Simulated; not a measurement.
# Tm2Pt4, r2SCAN: a self-consistent calculation at fixed positions

Program: an electronic-structure code (development build), plane waves with its own PAW datasets. The cell is disordered. It was generated, and needn't be a real material.

## Input

Lengths are in Å, energies in eV and positions fractional. Keys for the starting density, mixing and convergence are left out.

```yaml
crystal:
  lattice:
    - [5.037505, -1.182684, 0.833757]
    - [-0.976557, 4.392876, 0.970584]
    - [-0.194363, 0.534228, 5.323523]
  atoms:
    - { symbol: Tm, position: [0.794962, 0.489229, 0.598824] }
    - { symbol: Tm, position: [0.394563, 0.964792, 0.229094] }
    - { symbol: Pt, position: [0.601484, 0.639787, 0.002139] }
    - { symbol: Pt, position: [0.315646, 0.873575, 0.760649] }
    - { symbol: Pt, position: [0.189722, 0.286094, 0.467494] }
    - { symbol: Pt, position: [0.029271, 0.129968, 0.950179] }
kpoints:
  mp_grid: { grid: [4, 5, 4], shift: [0.0, 0.0, 0.5] }
magnetization:
  spin_polarized: false
scf:
  occupations: { method: fermi_dirac, width: 0.0215 }
  lower_state_search: standard
hamiltonian:
  pseudopotentials: { kind: paw }
  xc: r2scan
basis:
  ecutwfc: 500
```

## Result

- Free energy: -75992.4134 eV per cell, -12665.4022 eV per atom (its zero depends on the PAW datasets)
- Energy extrapolated to zero smearing: -75992.3831 eV per cell
- Valence electrons: 118
- k-points at the start of the run: 40
- Spin: not polarised

Electrons near each atom are the smooth valence density's integral over a sphere (radii in Å: Tm 1.40, Pt 1.40). The spheres may overlap, only waves up to 11 Å⁻¹ are summed, and the values aren't ionic charges.

| Atom | Electrons |
|---|---|
| Tm 1 | 21.08 |
| Tm 2 | 21.37 |
| Pt 3 | 17.47 |
| Pt 4 | 17.50 |
| Pt 5 | 17.49 |
| Pt 6 | 17.37 |

Long-wave Fourier components of the smooth valence density, as its integral over the cell times exp(-iG·r), in electrons:

| h k l | d, Å | Re | Im |
|---|---|---|---|
| 0 0 1 | 4.921 | 2.10 | 8.12 |
| 1 0 0 | 4.679 | -7.64 | -14.2 |
| 1 -1 0 | 3.999 | -0.30 | -10.8 |
| 0 1 0 | 3.924 | 6.55 | -0.26 |
| 1 0 1 | 3.921 | -19.9 | 16.2 |
| 0 1 1 | 3.875 | 16.1 | 0.76 |
| 1 -1 -1 | 3.408 | 7.63 | 13.3 |
| 1 0 -1 | 3.030 | 1.88 | -12.8 |
| 1 -1 1 | 2.868 | 16.5 | 14.7 |
| 1 1 1 | 2.688 | 24.7 | 8.08 |
| 0 1 -1 | 2.618 | 18.9 | 24.7 |
| 0 1 2 | 2.575 | -20.4 | -2.72 |
| 2 -1 0 | 2.569 | 25.8 | 16.1 |
| 1 1 0 | 2.510 | -12.1 | -50.9 |

This state isn't known to be the ground state.
